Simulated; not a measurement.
# As2CaZn2, a composed functional: a self-consistent calculation at fixed positions

Program: an electronic-structure code (development build), plane waves with its own PAW datasets. The cell is a known structure type with other elements put in, at an estimated volume, with no exact symmetry. It was generated, and needn't be a real material.

## Input

Lengths are in Å, energies in eV and positions fractional. Keys for the starting density, mixing and convergence are left out.

```yaml
crystal:
  lattice:
    - [4.14293993, 0.01317256, -0.0180475]
    - [-2.06006223, 3.6574217, -0.08897543]
    - [-0.03039684, -0.19059343, 6.80707736]
  atoms:
    - { symbol: As, position: [0.321969, 0.646643, 0.251685] }
    - { symbol: As, position: [0.673291, 0.341227, 0.739019] }
    - { symbol: Ca, position: [0.004004, 0.004286, 0.99453] }
    - { symbol: Zn, position: [0.312028, 0.640819, 0.632465] }
    - { symbol: Zn, position: [0.671351, 0.346529, 0.380743] }
kpoints:
  mp_grid: { grid: [5, 5, 3], shift: [0.0, 0.0, 0.5] }
magnetization:
  spin_polarized: false
scf:
  occupations: { method: fermi_dirac }
  lower_state_search: "off"
hamiltonian:
  pseudopotentials: { kind: paw }
  xc:
    exchange: { pbe: { weight: 1.0, kappa: 0.989, mu: 0.1539 } }
    correlation: { pbe: { weight: 1.0, beta: 0.0338 } }
basis:
  ecutwfc: 420
```

## Result

- Free energy: -18079.8301 eV per cell, -3615.9660 eV per atom (its zero depends on the PAW datasets)
- Energy extrapolated to zero smearing: -18079.8264 eV per cell
- Valence electrons: 64
- k-points at the start of the run: 38
- Spin: not polarised

Electrons near each atom are the smooth valence density's integral over a sphere (radii in Å: As 1.40, Ca 1.40, Zn 1.40). The spheres may overlap, only waves up to 11 Å⁻¹ are summed, and the values aren't ionic charges.

| Atom | Electrons |
|---|---|
| As 1 | 14.26 |
| As 2 | 14.33 |
| Ca 3 | 8.47 |
| Zn 4 | 11.35 |
| Zn 5 | 11.35 |

Long-wave Fourier components of the smooth valence density, as its integral over the cell times exp(-iG·r), in electrons:

| h k l | d, Å | Re | Im |
|---|---|---|---|
| 0 0 1 | 6.799 | -7.97 | 0.87 |
| 0 1 0 | 3.660 | -17.7 | -1.12 |
| 1 0 0 | 3.615 | -11.6 | -0.72 |
| 1 -1 0 | 3.596 | -12.8 | 0.15 |
| 0 0 2 | 3.400 | -15.8 | -0.82 |
| 0 1 -1 | 3.299 | 6.38 | 0.90 |
| 1 0 -1 | 3.238 | 19.3 | -1.19 |
| 1 -1 1 | 3.205 | 19.6 | 0.48 |
| 1 -1 -1 | 3.154 | 4.33 | 1.66 |
| 0 1 1 | 3.151 | 20.8 | 1.22 |
| 1 0 1 | 3.147 | 3.86 | -0.59 |
| 0 1 -2 | 2.562 | 4.27 | -2.19 |
| 1 0 -2 | 2.520 | 25.2 | 1.11 |
| 1 -1 2 | 2.495 | 25.2 | -0.35 |

This state isn't known to be the ground state.
